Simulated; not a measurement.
# Sn4Cl4Hg6Sb12Ir4, r2SCAN: a self-consistent calculation at fixed positions

Program: an electronic-structure code (development build), plane waves with its own PAW datasets. The cell is a stack of two films. It was generated, and needn't be a real material.

## Input

Lengths are in Å, energies in eV and positions fractional. Keys for the starting density, mixing and convergence are left out.

```yaml
crystal:
  lattice:
    - [8.008239, 0.027286, 0.032819]
    - [-2.695138, -7.603798, -0.032695]
    - [0.05521, 0.038819, 13.484213]
  atoms:
    - { symbol: Sn, position: [0.755308, 0.906892, 0.319449] }
    - { symbol: Sn, position: [0.990601, 0.593537, 0.076664] }
    - { symbol: Sn, position: [0.178105, 0.381295, 0.305601] }
    - { symbol: Sn, position: [0.53382, 0.200758, 0.056749] }
    - { symbol: Cl, position: [0.513043, 0.687731, 0.094578] }
    - { symbol: Cl, position: [0.982754, 0.086271, 0.070914] }
    - { symbol: Cl, position: [0.690182, 0.384192, 0.305184] }
    - { symbol: Cl, position: [0.245093, 0.898023, 0.301596] }
    - { symbol: Hg, position: [0.469434, 0.667776, 0.32451] }
    - { symbol: Hg, position: [0.268214, 0.859405, 0.050117] }
    - { symbol: Hg, position: [0.662017, 0.059972, 0.187766] }
    - { symbol: Hg, position: [0.329795, 0.216052, 0.430586] }
    - { symbol: Hg, position: [0.88614, 0.743917, 0.21734] }
    - { symbol: Hg, position: [0.330659, 0.297562, 0.171365] }
    - { symbol: Sb, position: [0.658657, 0.635235, 0.955978] }
    - { symbol: Sb, position: [0.314886, 0.986684, 0.623478] }
    - { symbol: Sb, position: [0.967211, 0.335269, 0.96949] }
    - { symbol: Sb, position: [0.818567, 0.502133, 0.800352] }
    - { symbol: Sb, position: [0.54367, 0.059931, 0.890896] }
    - { symbol: Sb, position: [0.912269, 0.720301, 0.543219] }
    - { symbol: Sb, position: [0.576402, 0.381019, 0.545598] }
    - { symbol: Sb, position: [0.241086, 0.74558, 0.878918] }
    - { symbol: Sb, position: [0.978257, 0.001674, 0.788443] }
    - { symbol: Sb, position: [0.303363, 0.303237, 0.784017] }
    - { symbol: Sb, position: [0.161816, 0.467023, 0.631938] }
    - { symbol: Sb, position: [0.814342, 0.133516, 0.632564] }
    - { symbol: Ir, position: [0.822927, 0.986442, 0.962287] }
    - { symbol: Ir, position: [0.093782, 0.745013, 0.718317] }
    - { symbol: Ir, position: [0.309401, 0.488706, 0.955025] }
    - { symbol: Ir, position: [0.550425, 0.239103, 0.714093] }
kpoints:
  mp_grid: { grid: [3, 3, 2], shift: [0.0, 0.0, 0.0] }
magnetization:
  spin_polarized: false
scf:
  occupations: { method: cold, width: 0.0115 }
  lower_state_search: "off"
hamiltonian:
  pseudopotentials: { kind: paw }
  xc: r2scan
basis:
  ecutwfc: 500
```

## Result

- Free energy: -237229.1745 eV per cell, -7907.6392 eV per atom (its zero depends on the PAW datasets)
- Energy extrapolated to zero smearing: -237229.1746 eV per cell
- Valence electrons: 452
- k-points at the start of the run: 10
- Spin: not polarised

Electrons near each atom are the smooth valence density's integral over a sphere (radii in Å: Sn 1.40, Cl 1.28, Hg 1.40, Sb 1.40, Ir 1.40). The spheres may overlap, only waves up to 11 Å⁻¹ are summed, and the values aren't ionic charges.

| Atom | Electrons |
|---|---|
| Sn 1 | 12.66 |
| Sn 2 | 12.52 |
| Sn 3 | 12.40 |
| Sn 4 | 12.60 |
| Cl 5 | 6.37 |
| Cl 6 | 6.90 |
| Cl 7 | 6.17 |
| Cl 8 | 6.17 |
| Hg 9 | 18.73 |
| Hg 10 | 18.85 |
| Hg 11 | 18.83 |
| Hg 12 | 18.67 |
| Hg 13 | 18.83 |
| Hg 14 | 18.82 |
| Sb 15 | 13.25 |
| Sb 16 | 13.17 |
| Sb 17 | 13.37 |
| Sb 18 | 13.13 |
| Sb 19 | 13.28 |
| Sb 20 | 12.89 |
| Sb 21 | 13.14 |
| Sb 22 | 13.41 |
| Sb 23 | 13.13 |
| Sb 24 | 13.27 |
| Sb 25 | 12.99 |
| Sb 26 | 12.99 |
| Ir 27 | 16.61 |
| Ir 28 | 16.26 |
| Ir 29 | 16.06 |
| Ir 30 | 16.32 |

Long-wave Fourier components of the smooth valence density, as its integral over the cell times exp(-iG·r), in electrons:

| h k l | d, Å | Re | Im |
|---|---|---|---|
| 0 0 1 | 13.484 | 62.2 | 6.95 |
| 0 1 0 | 7.595 | 4.66 | -11.3 |
| 1 0 0 | 7.539 | -15.5 | -17.7 |
| 0 0 2 | 6.742 | -17.2 | -14.0 |
| 0 1 -1 | 6.633 | -10.4 | 21.5 |
| 0 1 1 | 6.601 | 27.5 | 14.5 |
| 1 0 1 | 6.596 | 15.4 | 35.1 |
| 1 -1 0 | 6.572 | 6.74 | -25.2 |
| 1 0 -1 | 6.564 | -3.72 | -22.7 |
| 1 -1 1 | 5.931 | 5.92 | -5.73 |
| 1 -1 -1 | 5.885 | -57.3 | 63.3 |
| 0 1 -2 | 5.056 | 5.83 | 13.0 |
| 1 0 2 | 5.040 | -4.26 | -21.5 |
| 0 1 2 | 5.028 | -23.7 | -14.7 |

This state isn't known to be the ground state.
